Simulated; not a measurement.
# Zn2F8, a composed functional: a self-consistent calculation at fixed positions

Program: an electronic-structure code (development build), plane waves with its own PAW datasets. The cell is a known structure type with other elements put in, then strained and with its atoms displaced. It was generated, and needn't be a real material.

## Input

Lengths are in Å, energies in eV and positions fractional. Keys for the starting density, mixing and convergence are left out.

```yaml
crystal:
  lattice:
    - [-0.018944, 4.597655, 2.877356]
    - [0.028698, -4.592614, 2.869163]
    - [4.872279, -0.027127, -2.865072]
  atoms:
    - { symbol: Zn, position: [0.997544, 0.995984, 0.007543] }
    - { symbol: Zn, position: [0.761394, 0.241076, 0.477362] }
    - { symbol: F, position: [0.264245, 0.989165, 0.312352] }
    - { symbol: F, position: [0.679254, 0.975283, 0.684254] }
    - { symbol: F, position: [0.713847, 0.934983, 0.187588] }
    - { symbol: F, position: [0.758832, 0.524902, 0.795109] }
    - { symbol: F, position: [0.726288, 0.463707, 0.302065] }
    - { symbol: F, position: [0.176375, 0.476918, 0.686957] }
    - { symbol: F, position: [0.197322, 0.413225, 0.171223] }
    - { symbol: F, position: [0.218168, 0.00477, 0.842286] }
kpoints:
  mp_grid: { grid: [4, 4, 4], shift: [0.0, 0.0, 0.0] }
magnetization:
  spin_polarized: false
scf:
  occupations: { method: cold, width: 0.0601 }
  lower_state_search: "off"
hamiltonian:
  pseudopotentials: { kind: paw }
  xc: { exchange: r2scan, correlation: pbesol }
basis:
  ecutwfc: 500
```

## Result

- Free energy: -13139.0329 eV per cell, -1313.9033 eV per atom (its zero depends on the PAW datasets)
- Energy extrapolated to zero smearing: -13139.0341 eV per cell
- Valence electrons: 80
- k-points at the start of the run: 36
- Spin: not polarised

Electrons near each atom are the smooth valence density's integral over a sphere (radii in Å: Zn 1.40, F 0.96). The spheres may overlap, only waves up to 11 Å⁻¹ are summed, and the values aren't ionic charges.

| Atom | Electrons |
|---|---|
| Zn 1 | 12.38 |
| Zn 2 | 12.20 |
| F 3 | 6.62 |
| F 4 | 6.60 |
| F 5 | 6.67 |
| F 6 | 6.60 |
| F 7 | 6.59 |
| F 8 | 6.56 |
| F 9 | 6.56 |
| F 10 | 6.63 |

Long-wave Fourier components of the smooth valence density, as its integral over the cell times exp(-iG·r), in electrons:

| h k l | d, Å | Re | Im |
|---|---|---|---|
| 0 0 1 | 4.877 | 1.31 | -2.13 |
| 1 -1 0 | 4.595 | -0.64 | 0.58 |
| 0 1 0 | 4.370 | 10.6 | -10.2 |
| 1 0 -1 | 4.366 | 9.54 | -12.9 |
| 1 0 0 | 4.357 | 11.1 | 9.93 |
| 0 1 -1 | 4.342 | 13.5 | 11.3 |
| 1 -1 -1 | 3.362 | 20.9 | 0.12 |
| 1 -1 1 | 3.327 | 20.3 | -2.75 |
| 1 1 -1 | 2.873 | 0.22 | 2.17 |
| 0 1 1 | 2.714 | 5.02 | 6.07 |
| 1 0 -2 | 2.708 | 8.45 | 4.81 |
| 1 0 1 | 2.702 | 9.38 | -7.50 |
| 0 1 -2 | 2.693 | 8.09 | -9.25 |
| 2 -1 -1 | 2.612 | 6.79 | 5.13 |

This state isn't known to be the ground state.
